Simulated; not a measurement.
# O6F2Ni2, r2SCAN: a self-consistent calculation at fixed positions

Program: an electronic-structure code (development build), plane waves with its own PAW datasets. The cell is a known structure type with other elements put in, then strained and with its atoms displaced. It was generated, and needn't be a real material.

## Input

Lengths are in Å, energies in eV and positions fractional. Keys for the starting density, mixing and convergence are left out.

```yaml
crystal:
  lattice:
    - [2.321726, -4.450601, 0.004075]
    - [-0.001881, 2.834236, -4.135603]
    - [3.098669, 4.449341, -0.002474]
  atoms:
    - { symbol: O, position: [0.517653, 0.796407, 0.63911] }
    - { symbol: O, position: [0.204433, 0.051187, 0.661763] }
    - { symbol: O, position: [0.930344, 0.477497, 0.672704] }
    - { symbol: O, position: [0.478345, 0.225984, 0.31723] }
    - { symbol: O, position: [0.792435, 0.923511, 0.339045] }
    - { symbol: O, position: [0.043655, 0.468043, 0.326564] }
    - { symbol: F, position: [0.127432, 0.847053, 0.430235] }
    - { symbol: F, position: [0.910332, 0.160021, 0.596326] }
    - { symbol: Ni, position: [0.351002, 0.640449, 0.066945] }
    - { symbol: Ni, position: [0.632749, 0.343566, 0.93463] }
kpoints:
  mp_grid: { grid: [4, 4, 4], shift: [0.0, 0.0, 0.5] }
magnetization:
  spin_polarized: false
scf:
  occupations: { method: fermi_dirac }
  lower_state_search: "off"
hamiltonian:
  pseudopotentials: { kind: paw }
  xc: r2scan
basis:
  ecutwfc: 500
```

## Result

- Free energy: -16684.3394 eV per cell, -1668.4339 eV per atom (its zero depends on the PAW datasets)
- Energy extrapolated to zero smearing: -16684.2085 eV per cell
- Valence electrons: 86
- k-points at the start of the run: 32
- Spin: not polarised

Electrons near each atom are the smooth valence density's integral over a sphere (radii in Å: O 0.95, F 0.96, Ni 1.38). The spheres may overlap, only waves up to 11 Å⁻¹ are summed, and the values aren't ionic charges.

| Atom | Electrons |
|---|---|
| O 1 | 5.31 |
| O 2 | 5.38 |
| O 3 | 5.35 |
| O 4 | 5.34 |
| O 5 | 5.34 |
| O 6 | 5.38 |
| F 7 | 6.56 |
| F 8 | 6.59 |
| Ni 9 | 17.07 |
| Ni 10 | 17.05 |

Long-wave Fourier components of the smooth valence density, as its integral over the cell times exp(-iG·r), in electrons:

| h k l | d, Å | Re | Im |
|---|---|---|---|
| 0 0 1 | 4.581 | 2.11 | -0.09 |
| 1 -1 -1 | 4.146 | -11.7 | -0.07 |
| 1 0 0 | 4.141 | -7.97 | -1.38 |
| 0 1 0 | 4.133 | -10.0 | -2.18 |
| 1 -1 0 | 3.673 | -11.9 | 0.40 |
| 0 1 1 | 3.669 | -13.5 | -0.27 |
| 1 0 -1 | 3.669 | -16.1 | -1.23 |
| 1 -1 -2 | 2.696 | -28.0 | -0.42 |
| 1 0 1 | 2.695 | -29.4 | 0.88 |
| 0 1 -1 | 2.691 | -27.8 | -2.87 |
| 2 -1 -1 | 2.510 | 22.4 | 0.66 |
| 1 -2 -1 | 2.507 | 25.1 | -0.03 |
| 1 1 0 | 2.503 | 22.9 | -0.38 |
| 0 1 2 | 2.323 | 4.74 | 2.32 |

This state isn't known to be the ground state.
